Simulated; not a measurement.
# In4Au2Ca2, PBE: a self-consistent calculation at fixed positions

Program: an electronic-structure code (development build), plane waves with its own PAW datasets. The cell is strained, with displaced atoms. It was generated, and needn't be a real material.

## Input

Lengths are in Å, energies in eV and positions fractional. Keys for the starting density, mixing and convergence are left out.

```yaml
crystal:
  lattice:
    - [4.558566, 0.075215, 0.04339]
    - [2.19071, -5.339538, 0.047036]
    - [-0.072232, 0.035823, -7.930942]
  atoms:
    - { symbol: In, position: [0.334209, 0.275223, 0.964496] }
    - { symbol: In, position: [0.630827, 0.740761, 0.449837] }
    - { symbol: In, position: [0.621254, 0.675778, 0.033998] }
    - { symbol: In, position: [0.35092, 0.270978, 0.547349] }
    - { symbol: Au, position: [0.819147, 0.42769, 0.775558] }
    - { symbol: Au, position: [0.211184, 0.562613, 0.25115] }
    - { symbol: Ca, position: [0.057174, 0.834598, 0.75469] }
    - { symbol: Ca, position: [0.895962, 0.147402, 0.259438] }
kpoints:
  mp_grid: { grid: [4, 4, 3], shift: [0.5, 0.5, 0.5] }
magnetization:
  spin_polarized: false
scf:
  occupations: { method: fermi_dirac }
  lower_state_search: "off"
hamiltonian:
  pseudopotentials: { kind: paw }
  xc: pbe
basis:
  ecutwfc: 420
```

## Result

- Free energy: -52327.2212 eV per cell, -6540.9027 eV per atom (its zero depends on the PAW datasets)
- Energy extrapolated to zero smearing: -52327.1775 eV per cell
- Valence electrons: 110
- k-points at the start of the run: 24
- Spin: not polarised

Electrons near each atom are the smooth valence density's integral over a sphere (radii in Å: In 1.40, Au 1.40, Ca 1.40). The spheres may overlap, only waves up to 11 Å⁻¹ are summed, and the values aren't ionic charges.

| Atom | Electrons |
|---|---|
| In 1 | 11.55 |
| In 2 | 11.46 |
| In 3 | 11.61 |
| In 4 | 11.47 |
| Au 5 | 18.00 |
| Au 6 | 17.91 |
| Ca 7 | 8.43 |
| Ca 8 | 8.42 |

Long-wave Fourier components of the smooth valence density, as its integral over the cell times exp(-iG·r), in electrons:

| h k l | d, Å | Re | Im |
|---|---|---|---|
| 0 0 1 | 7.930 | 2.96 | -0.31 |
| 0 1 0 | 5.375 | -29.3 | -1.33 |
| 0 1 -1 | 4.469 | -16.5 | -1.74 |
| 0 1 1 | 4.429 | 3.92 | -1.21 |
| 1 0 0 | 4.246 | -2.08 | -1.48 |
| 1 1 0 | 4.146 | -8.99 | -0.96 |
| 0 0 2 | 3.965 | -9.41 | 6.36 |
| 1 0 -1 | 3.764 | 13.3 | -3.13 |
| 1 0 1 | 3.722 | -11.4 | 4.99 |
| 1 1 -1 | 3.706 | -11.9 | -0.74 |
| 1 1 1 | 3.643 | 16.8 | -8.53 |
| 0 1 -2 | 3.205 | 10.8 | 1.11 |
| 0 1 2 | 3.176 | 9.00 | -2.55 |
| 1 0 -2 | 2.918 | -27.5 | -4.25 |

This state isn't known to be the ground state.
